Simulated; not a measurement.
# Pd2Sc2, a composed functional: a self-consistent calculation at fixed positions

Program: an electronic-structure code (development build), plane waves with its own PAW datasets. The cell is strained, with displaced atoms. It was generated, and needn't be a real material.

## Input

Lengths are in Å, energies in eV and positions fractional. Keys for the starting density, mixing and convergence are left out.

```yaml
crystal:
  lattice:
    - [6.770289, -0.034525, -0.047732]
    - [-0.017262, 3.201535, 0.100566]
    - [-0.023866, 0.100566, 3.237341]
  atoms:
    - { symbol: Pd, position: [0.955132, 0.986679, 0.02372] }
    - { symbol: Pd, position: [0.476439, 0.021059, 0.016245] }
    - { symbol: Sc, position: [0.292683, 0.512803, 0.575642] }
    - { symbol: Sc, position: [0.766079, 0.450085, 0.495373] }
kpoints:
  mp_grid: { grid: [2, 4, 4], shift: [0, 0, 0] }
magnetization:
  spin_polarized: false
scf:
  occupations: { method: fermi_dirac }
hamiltonian:
  pseudopotentials: { kind: paw }
  xc: { preset: r2scan0, exx: 0.178 }
basis:
  ecutwfc: 500
```

## Result

The hybrid ran on the mesh above. Its free energy and density were then corrected to a 3×6×6 mesh, by adding the change that an r2SCAN run showed between the two meshes.

- Free energy: -18252.8056 eV per cell, -4563.2014 eV per atom (its zero depends on the PAW datasets)
- Valence electrons: 58
- k-points at the start of the run: 20
- Spin: not polarised

Electrons near each atom are the smooth valence density's integral over a sphere (radii in Å: Pd 1.40, Sc 1.40). The spheres may overlap, only waves up to 11 Å⁻¹ are summed, and the values aren't ionic charges.

| Atom | Electrons |
|---|---|
| Pd 1 | 17.50 |
| Pd 2 | 17.62 |
| Sc 3 | 9.69 |
| Sc 4 | 9.69 |

Long-wave Fourier components of the smooth valence density, as its integral over the cell times exp(-iG·r), in electrons:

| h k l | d, Å | Re | Im |
|---|---|---|---|
| 1 0 0 | 6.769 | -2.05 | 2.45 |
| 2 0 0 | 3.385 | 10.3 | 15.6 |
| 0 0 1 | 3.232 | 12.0 | -0.25 |
| 0 1 0 | 3.197 | 11.6 | -2.12 |
| 1 0 -1 | 2.933 | -2.72 | 1.91 |
| 1 -1 0 | 2.902 | -1.04 | -0.52 |
| 1 0 1 | 2.901 | 3.56 | -0.64 |
| 1 1 0 | 2.880 | 2.59 | 3.64 |
| 2 0 -1 | 2.354 | 25.1 | 8.14 |
| 0 1 1 | 2.347 | 26.8 | -3.67 |
| 2 -1 0 | 2.336 | 24.9 | 3.44 |
| 2 0 1 | 2.321 | 24.4 | 0.46 |
| 2 1 0 | 2.313 | 24.8 | 4.64 |
| 3 0 0 | 2.256 | -0.12 | 1.53 |

This state isn't known to be the ground state.
